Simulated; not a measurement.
# VHg, PBE: a self-consistent calculation at fixed positions

Program: an electronic-structure code (development build), plane waves with its own PAW datasets. The cell is a known structure type with other elements put in, then strained and with its atoms displaced. It was generated, and needn't be a real material.

## Input

Lengths are in Å, energies in eV and positions fractional. Keys for the starting density, mixing and convergence are left out.

```yaml
crystal:
  lattice:
    - [3.334123, -0.000198, -0.000326]
    - [-0.000198, 3.337481, -0.001347]
    - [-0.000326, -0.001347, 3.323348]
  atoms:
    - { symbol: V, position: [0.512825, 0.503728, 0.499148] }
    - { symbol: Hg, position: [0.986545, 0.0103, 0.012777] }
kpoints:
  mp_grid: { grid: [5, 5, 5], shift: [0.5, 0.5, 0.0] }
magnetization:
  spin_polarized: false
scf:
  occupations: { method: fermi_dirac }
  lower_state_search: "off"
hamiltonian:
  pseudopotentials: { kind: paw }
  xc: pbe
basis:
  ecutwfc: 420
```

## Result

- Free energy: -16724.7321 eV per cell, -8362.3660 eV per atom (its zero depends on the PAW datasets)
- Energy extrapolated to zero smearing: -16724.6742 eV per cell
- Valence electrons: 33
- k-points at the start of the run: 63
- Spin: not polarised

Electrons near each atom are the smooth valence density's integral over a sphere (radii in Å: V 1.40, Hg 1.40). The spheres may overlap, only waves up to 11 Å⁻¹ are summed, and the values aren't ionic charges.

| Atom | Electrons |
|---|---|
| V 1 | 11.85 |
| Hg 2 | 18.74 |

Long-wave Fourier components of the smooth valence density, as its integral over the cell times exp(-iG·r), in electrons:

| h k l | d, Å | Re | Im |
|---|---|---|---|
| 0 1 0 | 3.337 | 4.61 | -0.67 |
| 1 0 0 | 3.334 | 4.61 | 1.87 |
| 0 0 1 | 3.323 | 4.58 | -1.14 |
| 1 -1 0 | 2.359 | 16.4 | 1.06 |
| 1 1 0 | 2.359 | 16.4 | -0.51 |
| 0 1 -1 | 2.356 | 16.5 | -0.04 |
| 1 0 -1 | 2.354 | 16.3 | 1.01 |
| 0 1 1 | 2.354 | 16.3 | -1.52 |
| 1 0 1 | 2.353 | 16.4 | -0.47 |
| 1 1 -1 | 1.924 | 1.77 | 1.32 |
| 1 -1 1 | 1.924 | 1.76 | 0.78 |
| 1 -1 -1 | 1.923 | 1.59 | 1.98 |
| 1 1 1 | 1.923 | 1.78 | 0.10 |
| 0 2 0 | 1.669 | 10.1 | -0.93 |

This state isn't known to be the ground state.
